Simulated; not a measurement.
# Cu2Cr4O8, r2SCAN: a self-consistent calculation at fixed positions

Program: an electronic-structure code (development build), plane waves with its own PAW datasets. The cell is strained, with displaced atoms. It was generated, and needn't be a real material.

## Input

Lengths are in Å, energies in eV and positions fractional. Keys for the starting density, mixing and convergence are left out.

```yaml
crystal:
  lattice:
    - [-3.083687, 3.109458, 3.931217]
    - [3.068158, -2.978943, 3.818052]
    - [3.179903, 3.075159, -3.830085]
  atoms:
    - { symbol: Cu, position: [0.628624, 0.380436, 0.248726] }
    - { symbol: Cu, position: [0.367236, 0.624188, 0.749241] }
    - { symbol: Cr, position: [0.993762, 0.996993, 0.99255] }
    - { symbol: Cr, position: [0.997884, 0.503763, 0.004493] }
    - { symbol: Cr, position: [0.505014, 0.003522, 0.510038] }
    - { symbol: Cr, position: [0.993633, 0.995779, 0.490022] }
    - { symbol: O, position: [0.798526, 0.252892, 0.542193] }
    - { symbol: O, position: [0.25486, 0.217202, 0.476169] }
    - { symbol: O, position: [0.218211, 0.261737, 0.974369] }
    - { symbol: O, position: [0.251735, 0.788657, 0.029483] }
    - { symbol: O, position: [0.202344, 0.735663, 0.4623] }
    - { symbol: O, position: [0.748266, 0.204877, 0.962826] }
    - { symbol: O, position: [0.773861, 0.747386, 0.029616] }
    - { symbol: O, position: [0.751689, 0.78018, 0.537541] }
kpoints:
  mp_grid: { grid: [4, 4, 4], shift: [0.0, 0.5, 0.0] }
magnetization:
  spin_polarized: false
scf:
  occupations: { method: fermi_dirac }
  lower_state_search: "off"
hamiltonian:
  pseudopotentials: { kind: paw }
  xc: r2scan
basis:
  ecutwfc: 500
```

## Result

- Free energy: -31340.2931 eV per cell, -2238.5924 eV per atom (its zero depends on the PAW datasets)
- Energy extrapolated to zero smearing: -31339.9644 eV per cell
- Valence electrons: 142
- k-points at the start of the run: 32
- Spin: not polarised

Electrons near each atom are the smooth valence density's integral over a sphere (radii in Å: Cu 1.40, Cr 1.40, O 0.95). The spheres may overlap, only waves up to 11 Å⁻¹ are summed, and the values aren't ionic charges.

| Atom | Electrons |
|---|---|
| Cu 1 | 18.65 |
| Cu 2 | 18.83 |
| Cr 3 | 13.96 |
| Cr 4 | 13.88 |
| Cr 5 | 13.75 |
| Cr 6 | 13.93 |
| O 7 | 5.71 |
| O 8 | 5.71 |
| O 9 | 5.70 |
| O 10 | 5.69 |
| O 11 | 5.71 |
| O 12 | 5.73 |
| O 13 | 5.71 |
| O 14 | 5.73 |

Long-wave Fourier components of the smooth valence density, as its integral over the cell times exp(-iG·r), in electrons:

| h k l | d, Å | Re | Im |
|---|---|---|---|
| 1 0 0 | 4.911 | 5.08 | 1.16 |
| 1 0 -1 | 4.873 | 2.20 | 0.83 |
| 0 1 0 | 4.851 | 2.70 | 0.96 |
| 0 1 -1 | 4.754 | -3.66 | -0.98 |
| 0 0 1 | 4.463 | 0.24 | 0.92 |
| 1 -1 0 | 4.326 | -0.36 | 0.91 |
| 1 1 -1 | 3.873 | 1.85 | -0.31 |
| 1 -1 -1 | 3.123 | 31.2 | 1.36 |
| 1 -1 1 | 3.090 | -31.2 | -1.31 |
| 1 1 0 | 2.955 | 28.1 | 2.30 |
| 2 0 -1 | 2.925 | 28.2 | 0.95 |
| 1 1 -2 | 2.896 | -28.3 | -2.06 |
| 0 2 -1 | 2.848 | -27.9 | 2.17 |
| 0 1 1 | 2.662 | -31.9 | 1.43 |

This state isn't known to be the ground state.
